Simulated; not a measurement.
# TaGa3, PBE: a self-consistent calculation at fixed positions

Program: an electronic-structure code (development build), plane waves with its own PAW datasets. The cell matches entry 1522718 of the Crystallography Open Database, at 1.033 times its volume per atom.

## Input

Lengths are in Å, energies in eV and positions fractional. Keys for the starting density, mixing and convergence are left out.

```yaml
crystal:
  lattice:
    - [0.0, 3.837305, 0.0]
    - [3.837305, 0.0, 0.0]
    - [1.918652, 1.918652, -4.399355]
  atoms:
    - { symbol: Ta, position: [0.0, 0.0, 0.0] }
    - { symbol: Ga, position: [0.75, 0.25, 0.5] }
    - { symbol: Ga, position: [0.25, 0.75, 0.5] }
    - { symbol: Ga, position: [0.5, 0.5, 0.0] }
kpoints:
  mp_grid: { grid: [5, 5, 4], shift: [0.0, 0.0, 0.0] }
magnetization:
  spin_polarized: false
scf:
  occupations: { method: gaussian, width: 0.1415 }
  lower_state_search: "off"
hamiltonian:
  pseudopotentials: { kind: paw }
  xc: pbe
basis:
  ecutwfc: 420
```

## Result

- Free energy: -21281.9618 eV per cell, -5320.4905 eV per atom (its zero depends on the PAW datasets)
- Energy extrapolated to zero smearing: -21281.9557 eV per cell
- Valence electrons: 52
- k-points at the start of the run: 33
- Spin: not polarised

Electrons near each atom are the smooth valence density's integral over a sphere (radii in Å: Ta 1.40, Ga 1.40). The spheres may overlap, only waves up to 11 Å⁻¹ are summed, and the values aren't ionic charges.

| Atom | Electrons |
|---|---|
| Ta 1 | 11.25 |
| Ga 2 | 12.19 |
| Ga 3 | 12.19 |
| Ga 4 | 12.26 |

Long-wave Fourier components of the smooth valence density, as its integral over the cell times exp(-iG·r), in electrons:

| h k l | d, Å | Re | Im |
|---|---|---|---|
| 0 0 1 | 4.399 | -1.53 | 0.00 |
| 0 1 0 | 3.517 | -2.05 | 0.00 |
| 0 1 1 | 3.517 | -2.04 | 0.00 |
| 1 0 0 | 3.517 | -2.05 | 0.00 |
| 1 0 1 | 3.517 | -2.04 | 0.00 |
| 1 1 1 | 2.713 | -2.82 | 0.00 |
| 1 -1 0 | 2.713 | -2.82 | 0.00 |
| 0 1 2 | 2.330 | -3.30 | 0.00 |
| 0 1 -1 | 2.330 | -3.31 | 0.00 |
| 1 0 2 | 2.330 | -3.30 | 0.00 |
| 1 0 -1 | 2.330 | -3.31 | 0.00 |
| 1 1 0 | 2.309 | 27.6 | 0.00 |
| 1 1 2 | 2.309 | 27.6 | 0.00 |
| 1 -1 1 | 2.309 | 27.6 | 0.00 |

This state isn't known to be the ground state.
